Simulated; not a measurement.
# Si2ThOs2, PBE with spin-orbit coupling: a self-consistent calculation at fixed positions

Program: an electronic-structure code (development build), plane waves with its own PAW datasets. The cell is strained, with displaced atoms. It was generated, and needn't be a real material.

## Input

Lengths are in Å, energies in eV and positions fractional. Keys for the starting density, mixing and convergence are left out.

```yaml
crystal:
  lattice:
    - [0.003134, 4.194385, -0.009658]
    - [4.177461, 0.003134, 0.001014]
    - [2.08911, 2.110066, -4.899632]
  atoms:
    - { symbol: Si, position: [0.334994, 0.33183, 0.196621] }
    - { symbol: Si, position: [0.627552, 0.651022, 0.731633] }
    - { symbol: Th, position: [0.041449, 0.032396, 0.965227] }
    - { symbol: Os, position: [0.744054, 0.281691, 0.514516], spin: 2, spin_axis: [0.36465, 0.3683, -0.85521] }
    - { symbol: Os, position: [0.239008, 0.738781, 0.517731], spin: 2, spin_axis: [0.36465, 0.3683, -0.85521] }
kpoints:
  mp_grid: { grid: [5, 5, 4], shift: [0.5, 0.5, 0.5] }
magnetization:
  noncollinear: true
  spin_orbit: true
scf:
  occupations: { method: fermi_dirac }
hamiltonian:
  pseudopotentials: { kind: paw_fr }
  xc: pbe
basis:
  ecutwfc: 420
```

## Result

- Free energy: -37408.1166 eV per cell, -7481.6233 eV per atom (its zero depends on the PAW datasets)
- Energy extrapolated to zero smearing: -37408.0650 eV per cell
- Valence electrons: 52
- k-points at the start of the run: 100
- Spin: spinor wavefunctions, with every site's spin moment under 0.01 μB

Electrons near each atom are the smooth valence density's integral over a sphere (radii in Å: Si 1.40, Th 1.40, Os 1.40). The spheres may overlap, only waves up to 11 Å⁻¹ are summed, and the values aren't ionic charges.

| Atom | Electrons |
|---|---|
| Si 1 | 3.86 |
| Si 2 | 4.49 |
| Th 3 | 8.67 |
| Os 4 | 15.13 |
| Os 5 | 15.13 |

Long-wave Fourier components of the smooth valence density, as its integral over the cell times exp(-iG·r), in electrons:

| h k l | d, Å | Re | Im |
|---|---|---|---|
| 0 0 1 | 4.895 | -17.6 | 4.44 |
| 1 0 1 | 3.862 | 2.70 | -1.36 |
| 1 0 0 | 3.849 | 3.76 | -1.79 |
| 0 1 0 | 3.843 | 0.70 | -1.12 |
| 0 1 1 | 3.842 | 5.37 | -1.33 |
| 1 1 1 | 2.962 | -12.4 | 1.89 |
| 1 -1 0 | 2.958 | -11.9 | -2.20 |
| 1 0 2 | 2.582 | 3.00 | 0.75 |
| 0 1 -1 | 2.572 | 5.58 | -1.17 |
| 0 1 2 | 2.571 | 1.23 | 1.27 |
| 1 0 -1 | 2.570 | 2.84 | -1.39 |
| 1 1 2 | 2.538 | 17.4 | -2.82 |
| 1 -1 1 | 2.535 | 17.3 | 0.66 |
| 1 1 0 | 2.531 | 16.5 | -1.42 |

This state isn't known to be the ground state.
